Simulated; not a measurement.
# PtO, r2SCAN: a self-consistent calculation at fixed positions

Program: an electronic-structure code (development build), plane waves with its own PAW datasets. The cell is a known structure type with other elements put in, at an estimated volume. It was generated, and needn't be a real material.

## Input

Lengths are in Å, energies in eV and positions fractional. Keys for the starting density, mixing and convergence are left out.

```yaml
crystal:
  lattice:
    - [3.050565, 0.0, 0.0]
    - [0.0, 3.050565, 0.0]
    - [0.0, 0.0, 5.287646]
  atoms:
    - { symbol: Pt, position: [0.0, 0.0, 0.0] }
    - { symbol: O, position: [0.5, 0.5, 0.5] }
kpoints:
  mp_grid: { grid: [6, 6, 4], shift: [0.0, 0.0, 0.0] }
magnetization:
  spin_polarized: false
scf:
  occupations: { method: fermi_dirac }
  lower_state_search: "off"
hamiltonian:
  pseudopotentials: { kind: paw }
  xc: r2scan
basis:
  ecutwfc: 500
```

## Result

- Free energy: -13096.4691 eV per cell, -6548.2346 eV per atom (its zero depends on the PAW datasets)
- Energy extrapolated to zero smearing: -13096.3537 eV per cell
- Valence electrons: 24
- k-points at the start of the run: 30
- Spin: not polarised

Electrons near each atom are the smooth valence density's integral over a sphere (radii in Å: Pt 1.40, O 0.95). The spheres may overlap, only waves up to 11 Å⁻¹ are summed, and the values aren't ionic charges.

| Atom | Electrons |
|---|---|
| Pt 1 | 16.33 |
| O 2 | 5.10 |

Long-wave Fourier components of the smooth valence density, as the integral over the cell of the density times exp(-iG·r), in electrons:

| h k l | d, Å | Re | Im |
|---|---|---|---|
| 0 0 1 | 5.288 | 9.50 | 0.00 |
| 0 1 0 | 3.051 | 6.56 | 0.00 |
| 1 0 0 | 3.051 | 6.56 | 0.00 |
| 0 0 2 | 2.644 | 13.5 | 0.00 |
| 0 1 1 | 2.642 | 13.4 | 0.00 |
| 0 1 -1 | 2.642 | 13.4 | 0.00 |
| 1 0 1 | 2.642 | 13.4 | 0.00 |
| 1 0 -1 | 2.642 | 13.4 | 0.00 |
| 1 1 0 | 2.157 | 10.4 | 0.00 |
| 1 -1 0 | 2.157 | 10.4 | 0.00 |
| 0 1 2 | 1.998 | 3.74 | 0.00 |
| 0 1 -2 | 1.998 | 3.74 | 0.00 |
| 1 0 2 | 1.998 | 3.74 | 0.00 |
| 1 0 -2 | 1.998 | 3.74 | 0.00 |

This state isn't known to be the ground state.
